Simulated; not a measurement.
# K2GaCl6, r2SCAN: a self-consistent calculation at fixed positions

Program: an electronic-structure code (development build), plane waves with its own PAW datasets. The cell is a known structure type with other elements put in, at an estimated volume, with no exact symmetry. It was generated, and needn't be a real material.

## Input

Lengths are in Å, energies in eV and positions fractional. Keys for the starting density, mixing and convergence are left out.

```yaml
crystal:
  lattice:
    - [0.03448389, 5.07980355, 5.12115382]
    - [4.77273819, 0.00405348, 5.15158423]
    - [4.79592478, 5.13342154, -0.0191341]
  atoms:
    - { symbol: K, position: [0.271439, 0.234532, 0.253888] }
    - { symbol: K, position: [0.731881, 0.759986, 0.73364] }
    - { symbol: Ga, position: [0.993047, 0.987183, 0.999011] }
    - { symbol: Cl, position: [0.73685, 0.25105, 0.243098] }
    - { symbol: Cl, position: [0.246936, 0.743485, 0.238242] }
    - { symbol: Cl, position: [0.280821, 0.733629, 0.764815] }
    - { symbol: Cl, position: [0.78852, 0.219953, 0.76925] }
    - { symbol: Cl, position: [0.222541, 0.251196, 0.779463] }
    - { symbol: Cl, position: [0.742934, 0.757893, 0.249978] }
kpoints:
  mp_grid: { grid: [3, 3, 3], shift: [0.5, 0.5, 0.0] }
magnetization:
  spin_polarized: false
scf:
  occupations: { method: fermi_dirac, width: 0.0151 }
  lower_state_search: "off"
hamiltonian:
  pseudopotentials: { kind: paw }
  xc: r2scan
basis:
  ecutwfc: 500
```

## Result

- Free energy: -13389.7708 eV per cell, -1487.7523 eV per atom (its zero depends on the PAW datasets)
- Energy extrapolated to zero smearing: -13389.7626 eV per cell
- Valence electrons: 73
- k-points at the start of the run: 14
- Spin: not polarised

Electrons near each atom are the smooth valence density's integral over a sphere (radii in Å: K 1.40, Ga 1.40, Cl 1.28). The spheres may overlap, only waves up to 11 Å⁻¹ are summed, and the values aren't ionic charges.

| Atom | Electrons |
|---|---|
| K 1 | 7.78 |
| K 2 | 7.78 |
| Ga 3 | 11.99 |
| Cl 4 | 6.13 |
| Cl 5 | 6.14 |
| Cl 6 | 6.17 |
| Cl 7 | 6.24 |
| Cl 8 | 6.15 |
| Cl 9 | 6.17 |

Long-wave Fourier components of the smooth valence density, as its integral over the cell times exp(-iG·r), in electrons:

| h k l | d, Å | Re | Im |
|---|---|---|---|
| 0 0 1 | 5.806 | 13.4 | -0.12 |
| 1 1 1 | 5.780 | 16.3 | 1.44 |
| 0 1 0 | 5.769 | 12.9 | 1.00 |
| 1 0 0 | 5.725 | 10.1 | 0.50 |
| 1 1 0 | 5.146 | 8.08 | 0.35 |
| 1 0 1 | 5.104 | 8.53 | 0.92 |
| 0 1 1 | 4.767 | 7.90 | -0.40 |
| 0 1 -1 | 3.642 | 12.6 | -0.66 |
| 2 1 1 | 3.606 | 12.1 | 1.66 |
| 1 1 2 | 3.504 | 12.7 | 2.24 |
| 1 2 1 | 3.501 | 12.2 | 3.78 |
| 1 0 -1 | 3.493 | 12.6 | -2.36 |
| 1 -1 0 | 3.464 | 12.7 | 3.20 |
| 1 1 -1 | 3.087 | 8.11 | 0.78 |

This state isn't known to be the ground state.
